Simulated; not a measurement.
# Sb2P6, r2SCAN: a self-consistent calculation at fixed positions

Program: an electronic-structure code (development build), plane waves with its own PAW datasets. The cell is a known structure type with other elements put in, at an estimated volume. It was generated, and needn't be a real material.

## Input

Lengths are in Å, energies in eV and positions fractional. Keys for the starting density, mixing and convergence are left out.

```yaml
crystal:
  lattice:
    - [3.696168, 2.133984, 3.471431]
    - [-3.696168, 2.133984, 3.471431]
    - [0.0, -4.267968, 3.471431]
  atoms:
    - { symbol: Sb, position: [0.269, 0.269, 0.269] }
    - { symbol: Sb, position: [0.731, 0.731, 0.731] }
    - { symbol: P, position: [0.797, 0.252, 0.797] }
    - { symbol: P, position: [0.797, 0.797, 0.252] }
    - { symbol: P, position: [0.252, 0.797, 0.797] }
    - { symbol: P, position: [0.203, 0.748, 0.203] }
    - { symbol: P, position: [0.748, 0.203, 0.203] }
    - { symbol: P, position: [0.203, 0.203, 0.748] }
kpoints:
  mp_grid: { grid: [4, 4, 4], shift: [0.5, 0.5, 0.5] }
magnetization:
  spin_polarized: false
scf:
  occupations: { method: fermi_dirac }
  lower_state_search: "off"
hamiltonian:
  pseudopotentials: { kind: paw }
  xc: r2scan
basis:
  ecutwfc: 500
```

## Result

- Free energy: -17552.2035 eV per cell, -2194.0254 eV per atom (its zero depends on the PAW datasets)
- Energy extrapolated to zero smearing: -17552.1743 eV per cell
- Valence electrons: 60
- k-points at the start of the run: 10
- Spin: not polarised

Electrons near each atom are the smooth valence density's integral over a sphere (radii in Å: Sb 1.40, P 1.39). The spheres may overlap, only waves up to 11 Å⁻¹ are summed, and the values aren't ionic charges.

| Atom | Electrons |
|---|---|
| Sb 1 | 13.11 |
| Sb 2 | 13.11 |
| P 3 | 4.69 |
| P 4 | 4.69 |
| P 5 | 4.69 |
| P 6 | 4.69 |
| P 7 | 4.69 |
| P 8 | 4.69 |

Long-wave Fourier components of the smooth valence density, as its integral over the cell times exp(-iG·r), in electrons:

| h k l | d, Å | Re | Im |
|---|---|---|---|
| 0 0 1 | 5.454 | 1.19 | 0.00 |
| 0 1 0 | 5.454 | 1.19 | 0.00 |
| 1 0 0 | 5.454 | 1.19 | 0.00 |
| 1 0 1 | 4.040 | -15.0 | 0.00 |
| 0 1 1 | 4.040 | -15.0 | 0.00 |
| 1 1 0 | 4.040 | -15.0 | 0.00 |
| 0 1 -1 | 3.696 | 15.9 | 0.00 |
| 1 0 -1 | 3.696 | 15.9 | 0.00 |
| 1 -1 0 | 3.696 | 15.9 | 0.00 |
| 1 1 1 | 3.471 | 14.3 | 0.00 |
| 1 1 -1 | 3.060 | -4.20 | 0.00 |
| 1 -1 1 | 3.060 | -4.20 | 0.00 |
| 1 -1 -1 | 3.060 | -4.20 | 0.00 |
| 0 0 2 | 2.727 | -23.4 | 0.00 |

This state isn't known to be the ground state.
